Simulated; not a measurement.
# B2GdCo2, r2SCAN: a self-consistent calculation at fixed positions

Program: an electronic-structure code (development build), plane waves with its own PAW datasets. The cell matches entry 1510995 of the Crystallography Open Database, at 1.046 times its volume per atom.

## Input

Lengths are in Å, energies in eV and positions fractional. Keys for the starting density, mixing and convergence are left out.

```yaml
crystal:
  lattice:
    - [-1.84126884, 1.84126884, 5.02745565]
    - [1.84126884, -1.84126884, 5.02745565]
    - [1.84126884, 1.84126884, -5.02745565]
  atoms:
    - { symbol: B, position: [0.375, 0.375, 0.0], spin: 0.0 }
    - { symbol: B, position: [0.625, 0.625, 0.0], spin: 0.0 }
    - { symbol: Gd, position: [0.0, 0.0, 0.0], spin: 7.0 }
    - { symbol: Co, position: [0.75, 0.25, 0.5], spin: -3.0 }
    - { symbol: Co, position: [0.25, 0.75, 0.5], spin: 3.0 }
kpoints:
  mp_grid: { grid: [5, 5, 7], shift: [0.5, 0.5, 0.5] }
magnetization:
  spin_polarized: true
scf:
  occupations: { method: fermi_dirac }
hamiltonian:
  pseudopotentials: { kind: paw }
  xc: r2scan
basis:
  ecutwfc: 500
```

## Result

- Free energy: -19923.2256 eV per cell, -3984.6451 eV per atom (its zero depends on the PAW datasets)
- Energy extrapolated to zero smearing: -19923.1655 eV per cell
- Valence electrons: 58
- k-points at the start of the run: 54
- Spin: collinear
- Total spin moment of the cell: about 7.3 μB

Electrons near each atom are the smooth valence density's integral over a sphere (radii in Å: B 1.15, Gd 1.40, Co 1.39). The spheres may overlap, only waves up to 11 Å⁻¹ are summed, and the values aren't ionic charges. The spin moments are the program's own, from other spheres that don't overlap.

| Atom | Electrons | Spin moment, μB |
|---|---|---|
| B 1 | 2.60 | -0.02 |
| B 2 | 2.60 | -0.02 |
| Gd 3 | 15.71 | 7.05 |
| Co 4 | 16.86 | -0.80 |
| Co 5 | 16.86 | 0.89 |

Long-wave Fourier components of the smooth valence density, as its integral over the cell times exp(-iG·r), in electrons:

| h k l | d, Å | Re | Im |
|---|---|---|---|
| 1 1 -1 | 5.027 | -16.0 | 0.00 |
| 0 1 0 | 3.458 | 9.27 | 0.00 |
| 0 1 -1 | 3.458 | 9.26 | 0.00 |
| 1 0 0 | 3.458 | 9.27 | 0.00 |
| 1 0 -1 | 3.458 | 9.26 | 0.00 |
| 0 0 1 | 2.604 | -12.1 | 0.00 |
| 1 -1 0 | 2.604 | -12.1 | 0.00 |
| 2 2 -2 | 2.514 | 29.4 | 0.00 |
| 1 2 -2 | 2.479 | 9.90 | 0.00 |
| 1 2 -1 | 2.479 | 9.90 | 0.00 |
| 2 1 -2 | 2.479 | 9.90 | 0.00 |
| 2 1 -1 | 2.479 | 9.90 | 0.00 |
| 0 2 -1 | 2.312 | 29.3 | 0.00 |
| 1 1 -2 | 2.312 | 29.3 | 0.00 |

This state isn't known to be the ground state.
